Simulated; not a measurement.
# Ag8Te4, a composed functional: a self-consistent calculation at fixed positions

Program: an electronic-structure code (development build), plane waves with its own PAW datasets. The cell is a known structure type with other elements put in, at an estimated volume. It was generated, and needn't be a real material.

## Input

Lengths are in Å, energies in eV and positions fractional. Keys for the starting density, mixing and convergence are left out.

```yaml
crystal:
  lattice:
    - [7.283973, 0.0, 0.0]
    - [0.0, 8.110523, 0.0]
    - [0.0, 0.0, 4.473703]
  atoms:
    - { symbol: Ag, position: [0.393, 0.0, 0.0] }
    - { symbol: Ag, position: [0.607, 0.0, 0.5] }
    - { symbol: Ag, position: [0.378, 0.5, 0.0] }
    - { symbol: Ag, position: [0.622, 0.5, 0.5] }
    - { symbol: Ag, position: [0.121, 0.225, 0.022] }
    - { symbol: Ag, position: [0.879, 0.775, 0.522] }
    - { symbol: Ag, position: [0.121, 0.775, 0.978] }
    - { symbol: Ag, position: [0.879, 0.225, 0.478] }
    - { symbol: Te, position: [0.298, 0.275, 0.522] }
    - { symbol: Te, position: [0.702, 0.725, 0.022] }
    - { symbol: Te, position: [0.298, 0.725, 0.478] }
    - { symbol: Te, position: [0.702, 0.275, 0.978] }
kpoints:
  mp_grid: { grid: [3, 3, 4], shift: [0.5, 0.5, 0.0] }
magnetization:
  spin_polarized: false
scf:
  occupations: { method: cold, width: 0.0867 }
  lower_state_search: "off"
hamiltonian:
  pseudopotentials: { kind: paw }
  xc: { exchange: { b88: 0.28, pbe: 0.72 }, correlation: lda }
basis:
  ecutwfc: 420
```

## Result

- Free energy: -89368.2881 eV per cell, -7447.3573 eV per atom (its zero depends on the PAW datasets)
- Energy extrapolated to zero smearing: -89368.2886 eV per cell
- Valence electrons: 216
- k-points at the start of the run: 12
- Spin: not polarised

Electrons near each atom are the smooth valence density's integral over a sphere (radii in Å: Ag 1.40, Te 1.40). The spheres may overlap, only waves up to 11 Å⁻¹ are summed, and the values aren't ionic charges.

| Atom | Electrons |
|---|---|
| Ag 1 | 18.10 |
| Ag 2 | 18.10 |
| Ag 3 | 18.14 |
| Ag 4 | 18.14 |
| Ag 5 | 18.24 |
| Ag 6 | 18.24 |
| Ag 7 | 18.24 |
| Ag 8 | 18.24 |
| Te 9 | 14.27 |
| Te 10 | 14.27 |
| Te 11 | 14.27 |
| Te 12 | 14.27 |

Long-wave Fourier components of the smooth valence density, as the integral over the cell of the density times exp(-iG·r), in electrons:

| h k l | d, Å | Re | Im |
|---|---|---|---|
| 0 1 0 | 8.111 | 2.02 | 0.00 |
| 1 0 0 | 7.284 | -19.0 | 0.00 |
| 1 1 0 | 5.419 | 7.88 | 0.00 |
| 1 -1 0 | 5.419 | 7.88 | 0.00 |
| 0 2 0 | 4.055 | -41.4 | 0.00 |
| 0 1 1 | 3.917 | -1.82 | 0.00 |
| 0 1 -1 | 3.917 | 1.82 | 0.00 |
| 1 0 1 | 3.812 | 0.00 | -35.6 |
| 1 0 -1 | 3.812 | 0.00 | -35.6 |
| 2 0 0 | 3.642 | -25.7 | 0.00 |
| 1 2 0 | 3.543 | -68.8 | 0.00 |
| 1 -2 0 | 3.543 | -68.8 | 0.00 |
| 1 1 1 | 3.450 | -7.16 | -10.2 |
| 1 1 -1 | 3.450 | 7.16 | -10.2 |

This state isn't known to be the ground state.
